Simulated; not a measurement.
# Au4Sc2, r2SCAN: a self-consistent calculation at fixed positions

Program: an electronic-structure code (development build), plane waves with its own PAW datasets. The cell is a known structure type with other elements put in, at an estimated volume. It was generated, and needn't be a real material.

## Input

Lengths are in Å, energies in eV and positions fractional. Keys for the starting density, mixing and convergence are left out.

```yaml
crystal:
  lattice:
    - [0.0, 3.879713, 3.879713]
    - [3.879713, 0.0, 3.879713]
    - [3.879713, 3.879713, 0.0]
  atoms:
    - { symbol: Au, position: [0.625, 0.625, 0.625] }
    - { symbol: Au, position: [0.125, 0.625, 0.625] }
    - { symbol: Au, position: [0.625, 0.625, 0.125] }
    - { symbol: Au, position: [0.625, 0.125, 0.625] }
    - { symbol: Sc, position: [0.0, 0.0, 0.0] }
    - { symbol: Sc, position: [0.25, 0.25, 0.25] }
kpoints:
  mp_grid: { grid: [4, 4, 4], shift: [0.0, 0.0, 0.0] }
magnetization:
  spin_polarized: false
scf:
  occupations: { method: cold, width: 0.0576 }
  lower_state_search: "off"
hamiltonian:
  pseudopotentials: { kind: paw }
  xc: r2scan
basis:
  ecutwfc: 500
```

## Result

- Free energy: -56937.6333 eV per cell, -9489.6056 eV per atom (its zero depends on the PAW datasets)
- Energy extrapolated to zero smearing: -56937.6299 eV per cell
- Valence electrons: 98
- k-points at the start of the run: 8
- Spin: not polarised

Electrons near each atom are the smooth valence density's integral over a sphere (radii in Å: Au 1.40, Sc 1.40). The spheres may overlap, only waves up to 11 Å⁻¹ are summed, and the values aren't ionic charges.

| Atom | Electrons |
|---|---|
| Au 1 | 18.01 |
| Au 2 | 18.01 |
| Au 3 | 18.01 |
| Au 4 | 18.01 |
| Sc 5 | 9.27 |
| Sc 6 | 9.27 |

Long-wave Fourier components of the smooth valence density, as its integral over the cell times exp(-iG·r), in electrons:

| h k l | d, Å | Re | Im |
|---|---|---|---|
| 0 0 1 | 4.480 | -13.3 | 13.3 |
| 0 1 0 | 4.480 | -13.3 | 13.3 |
| 1 0 0 | 4.480 | -13.3 | 13.3 |
| 1 1 1 | 4.480 | -13.3 | -13.3 |
| 0 1 -1 | 2.743 | 11.4 | 0.00 |
| 1 0 -1 | 2.743 | 11.4 | 0.00 |
| 1 1 2 | 2.743 | 11.4 | 0.00 |
| 1 -1 0 | 2.743 | 11.4 | 0.00 |
| 1 2 1 | 2.743 | 11.4 | 0.00 |
| 2 1 1 | 2.743 | 11.4 | 0.00 |
| 0 1 2 | 2.340 | 17.6 | 17.6 |
| 0 2 1 | 2.340 | 17.6 | 17.6 |
| 1 0 2 | 2.340 | 17.6 | 17.6 |
| 1 1 -1 | 2.340 | 17.6 | -17.6 |

This state isn't known to be the ground state.
